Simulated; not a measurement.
# O4AsSiLi2, PBE: a self-consistent calculation at fixed positions

Program: an electronic-structure code (development build), plane waves with its own PAW datasets. The cell is a known structure type with other elements put in, at an estimated volume. It was generated, and needn't be a real material.

## Input

Lengths are in Å, energies in eV and positions fractional. Keys for the starting density, mixing and convergence are left out.

```yaml
crystal:
  lattice:
    - [-2.511143, 2.511143, 3.221355]
    - [2.511143, -2.511143, 3.221355]
    - [2.511143, 2.511143, -3.221355]
  atoms:
    - { symbol: O, position: [0.348, 0.348, 0.398] }
    - { symbol: O, position: [0.652, 0.05, 0.0] }
    - { symbol: O, position: [0.95, 0.95, 0.602] }
    - { symbol: O, position: [0.05, 0.652, 0.0] }
    - { symbol: As, position: [0.5, 0.5, 0.0] }
    - { symbol: Si, position: [0.0, 0.0, 0.0] }
    - { symbol: Li, position: [0.75, 0.25, 0.5] }
    - { symbol: Li, position: [0.25, 0.75, 0.5] }
kpoints:
  mp_grid: { grid: [5, 5, 5], shift: [0.5, 0.5, 0.5] }
magnetization:
  spin_polarized: false
scf:
  occupations: { method: fermi_dirac, width: 0.0177 }
  lower_state_search: "off"
hamiltonian:
  pseudopotentials: { kind: paw }
  xc: pbe
basis:
  ecutwfc: 420
```

## Result

- Free energy: -8174.9831 eV per cell, -1021.8729 eV per atom (its zero depends on the PAW datasets)
- Energy extrapolated to zero smearing: -8174.9820 eV per cell
- Valence electrons: 49
- k-points at the start of the run: 18
- Spin: not polarised

Electrons near each atom are the smooth valence density's integral over a sphere (radii in Å: O 0.95, As 1.40, Si 1.40, Li 1.40). The spheres may overlap, only waves up to 11 Å⁻¹ are summed, and the values aren't ionic charges.

| Atom | Electrons |
|---|---|
| O 1 | 5.75 |
| O 2 | 5.75 |
| O 3 | 5.75 |
| O 4 | 5.75 |
| As 5 | 13.56 |
| Si 6 | 6.03 |
| Li 7 | 3.96 |
| Li 8 | 3.96 |

Long-wave Fourier components of the smooth valence density, as its integral over the cell times exp(-iG·r), in electrons:

| h k l | d, Å | Re | Im |
|---|---|---|---|
| 0 1 0 | 3.961 | -5.95 | 0.00 |
| 0 1 -1 | 3.961 | -5.95 | 0.00 |
| 1 0 0 | 3.961 | -5.95 | 0.00 |
| 1 0 -1 | 3.961 | -5.95 | 0.00 |
| 0 0 1 | 3.551 | 10.2 | 0.00 |
| 1 -1 0 | 3.551 | 10.2 | 0.00 |
| 1 1 -1 | 3.221 | 1.85 | 0.00 |
| 1 -1 1 | 2.511 | 0.08 | 0.00 |
| 1 -1 -1 | 2.511 | 0.08 | 0.00 |
| 0 2 -1 | 2.386 | 11.7 | -12.9 |
| 1 1 0 | 2.386 | 11.7 | 12.9 |
| 1 1 -2 | 2.386 | 11.7 | 12.9 |
| 2 0 -1 | 2.386 | 11.7 | -12.9 |
| 0 1 1 | 2.121 | -9.45 | 6.06 |

This state isn't known to be the ground state.
